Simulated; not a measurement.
# Pd2LaAl3, PBE with spin-orbit coupling: a self-consistent calculation at fixed positions

Program: an electronic-structure code (development build), plane waves with its own PAW datasets. The cell is strained, with displaced atoms. It was generated, and needn't be a real material.

## Input

Lengths are in Å, energies in eV and positions fractional. Keys for the starting density, mixing and convergence are left out.

```yaml
crystal:
  lattice:
    - [5.430988, -0.008106, -0.023827]
    - [-2.722514, 4.866858, -0.024066]
    - [-0.018284, -0.03188, 4.226125]
  atoms:
    - { symbol: Pd, position: [0.327787, 0.667254, 0.978887] }
    - { symbol: Pd, position: [0.675901, 0.318648, 0.007039] }
    - { symbol: La, position: [0.990531, 0.015873, 0.998038] }
    - { symbol: Al, position: [0.50245, 0.009743, 0.529984] }
    - { symbol: Al, position: [0.499453, 0.508659, 0.525939] }
    - { symbol: Al, position: [0.971979, 0.461308, 0.520351] }
kpoints:
  mp_grid: { grid: [4, 4, 4], shift: [0.5, 0.0, 0.0] }
magnetization:
  noncollinear: true
  spin_orbit: true
scf:
  occupations: { method: methfessel_paxton, width: 0.0102 }
hamiltonian:
  pseudopotentials: { kind: paw_fr }
  xc: pbe
basis:
  ecutwfc: 420
```

## Result

- Free energy: -21822.2562 eV per cell, -3637.0427 eV per atom (its zero depends on the PAW datasets)
- Energy extrapolated to zero smearing: -21822.2562 eV per cell
- Valence electrons: 56
- k-points at the start of the run: 32
- Spin: spinor wavefunctions, with every site's spin moment under 0.01 μB

Electrons near each atom are the smooth valence density's integral over a sphere (radii in Å: Pd 1.40, La 1.40, Al 1.40). The spheres may overlap, only waves up to 11 Å⁻¹ are summed, and the values aren't ionic charges.

| Atom | Electrons |
|---|---|
| Pd 1 | 17.44 |
| Pd 2 | 17.51 |
| La 3 | 8.23 |
| Al 4 | 2.30 |
| Al 5 | 2.24 |
| Al 6 | 2.35 |

Long-wave Fourier components of the smooth valence density, as the integral over the cell of the density times exp(-iG·r), in electrons:

| h k l | d, Å | Re | Im |
|---|---|---|---|
| 0 1 0 | 4.862 | -8.28 | -1.77 |
| 1 -1 0 | 4.748 | -12.0 | 2.26 |
| 1 0 0 | 4.735 | -8.35 | 0.90 |
| 0 0 1 | 4.226 | 30.9 | 2.02 |
| 0 1 -1 | 3.213 | -4.19 | -0.22 |
| 1 0 -1 | 3.176 | -8.03 | 0.97 |
| 0 1 1 | 3.166 | -7.96 | -1.43 |
| 1 -1 -1 | 3.157 | -7.25 | 1.93 |
| 1 -1 1 | 3.156 | -10.9 | 0.75 |
| 1 0 1 | 3.130 | -4.27 | -0.29 |
| 1 -2 0 | 2.787 | 24.5 | -1.50 |
| 1 1 0 | 2.780 | 24.9 | 0.44 |
| 2 -1 0 | 2.715 | 24.0 | -0.82 |
| 0 2 0 | 2.431 | -8.30 | -1.49 |

This state isn't known to be the ground state.
